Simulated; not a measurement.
# Ba2Zn2C2F2, LDA with spin-orbit coupling: a self-consistent calculation at fixed positions

Program: an electronic-structure code (development build), plane waves with its own PAW datasets. The cell is a known structure type with other elements put in, at an estimated volume. It was generated, and needn't be a real material.

## Input

Lengths are in Å, energies in eV and positions fractional. Keys for the starting density, mixing and convergence are left out.

```yaml
crystal:
  lattice:
    - [4.016009, 0.0, 0.0]
    - [0.0, 4.016009, 0.0]
    - [0.0, 0.0, 9.138119]
  atoms:
    - { symbol: Ba, position: [0.25, 0.25, 0.33177] }
    - { symbol: Ba, position: [0.75, 0.75, 0.66823] }
    - { symbol: Zn, position: [0.25, 0.75, 0.0] }
    - { symbol: Zn, position: [0.75, 0.25, 0.0] }
    - { symbol: C, position: [0.75, 0.75, 0.1491] }
    - { symbol: C, position: [0.25, 0.25, 0.8509] }
    - { symbol: F, position: [0.25, 0.75, 0.5] }
    - { symbol: F, position: [0.75, 0.25, 0.5] }
kpoints:
  mp_grid: { grid: [5, 5, 2], shift: [0.0, 0.0, 0.5] }
magnetization:
  noncollinear: true
  spin_orbit: true
scf:
  occupations: { method: gaussian, width: 0.1924 }
hamiltonian:
  pseudopotentials: { kind: paw_fr }
  xc: lda
basis:
  ecutwfc: 420
```

## Result

- Free energy: -20135.1122 eV per cell, -2516.8890 eV per atom (its zero depends on the PAW datasets)
- Energy extrapolated to zero smearing: -20135.0693 eV per cell
- Valence electrons: 66
- k-points at the start of the run: 6
- Spin: spinor wavefunctions, with every site's spin moment under 0.01 μB

Electrons near each atom are the smooth valence density's integral over a sphere (radii in Å: Ba 1.40, Zn 1.40, C 1.06, F 0.96). The spheres may overlap, only waves up to 11 Å⁻¹ are summed, and the values aren't ionic charges.

| Atom | Electrons |
|---|---|
| Ba 1 | 7.42 |
| Ba 2 | 7.42 |
| Zn 3 | 11.11 |
| Zn 4 | 11.11 |
| C 5 | 3.24 |
| C 6 | 3.24 |
| F 7 | 6.72 |
| F 8 | 6.72 |

Long-wave Fourier components of the smooth valence density, as its integral over the cell times exp(-iG·r), in electrons:

| h k l | d, Å | Re | Im |
|---|---|---|---|
| 0 0 1 | 9.138 | 5.20 | 0.00 |
| 0 0 2 | 4.569 | 24.6 | 0.00 |
| 0 1 1 | 3.677 | -3.65 | 0.00 |
| 0 1 -1 | 3.677 | 3.65 | 0.00 |
| 1 0 1 | 3.677 | -3.65 | 0.00 |
| 1 0 -1 | 3.677 | 3.65 | 0.00 |
| 0 0 3 | 3.046 | 8.39 | 0.00 |
| 0 1 2 | 3.016 | 10.4 | 0.00 |
| 0 1 -2 | 3.016 | -10.4 | 0.00 |
| 1 0 2 | 3.016 | 10.4 | 0.00 |
| 1 0 -2 | 3.016 | -10.4 | 0.00 |
| 1 1 0 | 2.840 | 16.5 | 0.00 |
| 1 -1 0 | 2.840 | -16.5 | 0.00 |
| 1 1 1 | 2.712 | 5.92 | 0.00 |

This state isn't known to be the ground state.
